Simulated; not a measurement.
# AuF5Cu, r2SCAN: a self-consistent calculation at fixed positions

Program: an electronic-structure code (development build), plane waves with its own PAW datasets. The cell is strained, with displaced atoms. It was generated, and needn't be a real material.

## Input

Lengths are in Å, energies in eV and positions fractional. Keys for the starting density, mixing and convergence are left out.

```yaml
crystal:
  lattice:
    - [5.635601, 0.030731, 0.224359]
    - [0.060367, 5.162306, -0.114732]
    - [-0.440166, -1.242829, 3.539068]
  atoms:
    - { symbol: Au, position: [0.002153, 0.967988, 0.018876] }
    - { symbol: F, position: [0.163268, 0.230836, 0.828926] }
    - { symbol: F, position: [0.926587, 0.778317, 0.303666] }
    - { symbol: F, position: [0.513619, 0.477572, 0.482219] }
    - { symbol: F, position: [0.659326, 0.117129, 0.901188] }
    - { symbol: F, position: [0.296782, 0.879316, 0.051766] }
    - { symbol: Cu, position: [0.456331, 0.550451, 0.034993], spin: 1.0 }
kpoints:
  mp_grid: { grid: [3, 4, 5], shift: [0.5, 0.0, 0.0] }
magnetization:
  spin_polarized: true
scf:
  occupations: { method: gaussian, width: 0.0235 }
hamiltonian:
  pseudopotentials: { kind: paw }
  xc: r2scan
basis:
  ecutwfc: 500
```

## Result

- Free energy: -23836.4104 eV per cell, -3405.2015 eV per atom (its zero depends on the PAW datasets)
- Energy extrapolated to zero smearing: -23836.4104 eV per cell
- Valence electrons: 73
- k-points at the start of the run: 31
- Spin: collinear
- Total spin moment of the cell: about 1.0 μB

Electrons near each atom are the smooth valence density's integral over a sphere (radii in Å: Au 1.40, F 0.96, Cu 1.40). The spheres may overlap, only waves up to 11 Å⁻¹ are summed, and the values aren't ionic charges. The spin moments are the program's own, from other spheres that don't overlap.

| Atom | Electrons | Spin moment, μB |
|---|---|---|
| Au 1 | 18.77 | 0.01 |
| F 2 | 6.71 | 0.01 |
| F 3 | 6.84 | 0.00 |
| F 4 | 6.70 | 0.13 |
| F 5 | 6.63 | 0.04 |
| F 6 | 6.92 | 0.04 |
| Cu 7 | 18.44 | 0.74 |

Long-wave Fourier components of the smooth valence density, as its integral over the cell times exp(-iG·r), in electrons:

| h k l | d, Å | Re | Im |
|---|---|---|---|
| 1 0 0 | 5.621 | -3.17 | -7.66 |
| 0 1 0 | 4.835 | 4.07 | 7.19 |
| 1 -1 0 | 3.689 | 29.7 | 0.78 |
| 1 1 0 | 3.642 | 31.5 | 4.77 |
| 0 0 1 | 3.525 | 32.9 | -4.29 |
| 0 1 -1 | 3.491 | -3.58 | 0.75 |
| 1 0 -1 | 3.100 | -1.88 | -7.69 |
| 1 1 -1 | 3.063 | 18.1 | 5.49 |
| 1 0 1 | 2.884 | 0.23 | -9.47 |
| 1 -1 1 | 2.876 | 3.36 | 2.93 |
| 2 0 0 | 2.811 | 22.2 | 3.71 |
| 0 1 1 | 2.466 | 20.4 | 6.05 |
| 2 -1 0 | 2.444 | 4.89 | -15.4 |
| 0 2 -1 | 2.431 | 8.43 | -2.09 |

This state isn't known to be the ground state.
